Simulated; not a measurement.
# Y2N2, PBE: a self-consistent calculation at fixed positions

Program: an electronic-structure code (development build), plane waves with its own PAW datasets. The cell is strained, with displaced atoms. It was generated, and needn't be a real material.

## Input

Lengths are in Å, energies in eV and positions fractional. Keys for the starting density, mixing and convergence are left out.

```yaml
crystal:
  lattice:
    - [-2.407462, -0.025132, 2.410706]
    - [2.428181, 0.038024, 2.431424]
    - [0.063156, 4.865964, 0.012892]
  atoms:
    - { symbol: "Y", position: [0.026052, 0.991408, 0.98058] }
    - { symbol: "Y", position: [0.446977, 0.483071, 0.525988] }
    - { symbol: "N", position: [0.944449, 0.917912, 0.550588] }
    - { symbol: "N", position: [0.511493, 0.46823, 0.980322] }
kpoints:
  mp_grid: { grid: [5, 5, 4], shift: [0.5, 0.0, 0.5] }
magnetization:
  spin_polarized: false
scf:
  occupations: { method: fermi_dirac }
  lower_state_search: "off"
hamiltonian:
  pseudopotentials: { kind: paw }
  xc: pbe
basis:
  ecutwfc: 420
```

## Result

- Free energy: -8471.2909 eV per cell, -2117.8227 eV per atom (its zero depends on the PAW datasets)
- Energy extrapolated to zero smearing: -8471.2908 eV per cell
- Valence electrons: 32
- k-points at the start of the run: 50
- Spin: not polarised

Electrons near each atom are the smooth valence density's integral over a sphere (radii in Å: Y 1.40, N 1.02). The spheres may overlap, only waves up to 11 Å⁻¹ are summed, and the values aren't ionic charges.

| Atom | Electrons |
|---|---|
| Y 1 | 9.23 |
| Y 2 | 9.21 |
| N 3 | 4.92 |
| N 4 | 4.89 |

Long-wave Fourier components of the smooth valence density, as its integral over the cell times exp(-iG·r), in electrons:

| h k l | d, Å | Re | Im |
|---|---|---|---|
| 0 0 1 | 4.865 | 0.27 | 4.28 |
| 0 1 0 | 3.436 | -0.41 | 0.85 |
| 1 0 0 | 3.407 | 0.03 | -1.35 |
| 0 1 1 | 2.836 | 3.37 | -1.16 |
| 1 0 -1 | 2.810 | 3.14 | -0.47 |
| 0 1 -1 | 2.777 | 4.02 | -1.76 |
| 1 0 1 | 2.771 | 3.04 | 0.34 |
| 0 0 2 | 2.432 | 12.8 | -1.33 |
| 1 1 0 | 2.421 | 12.3 | 3.85 |
| 1 -1 0 | 2.417 | 13.4 | -1.23 |
| 1 -1 -1 | 2.187 | -0.11 | -3.66 |
| 1 1 1 | 2.172 | 0.39 | -1.55 |
| 1 1 -1 | 2.163 | 1.98 | -4.83 |
| 1 -1 1 | 2.143 | 0.24 | 0.22 |

This state isn't known to be the ground state.
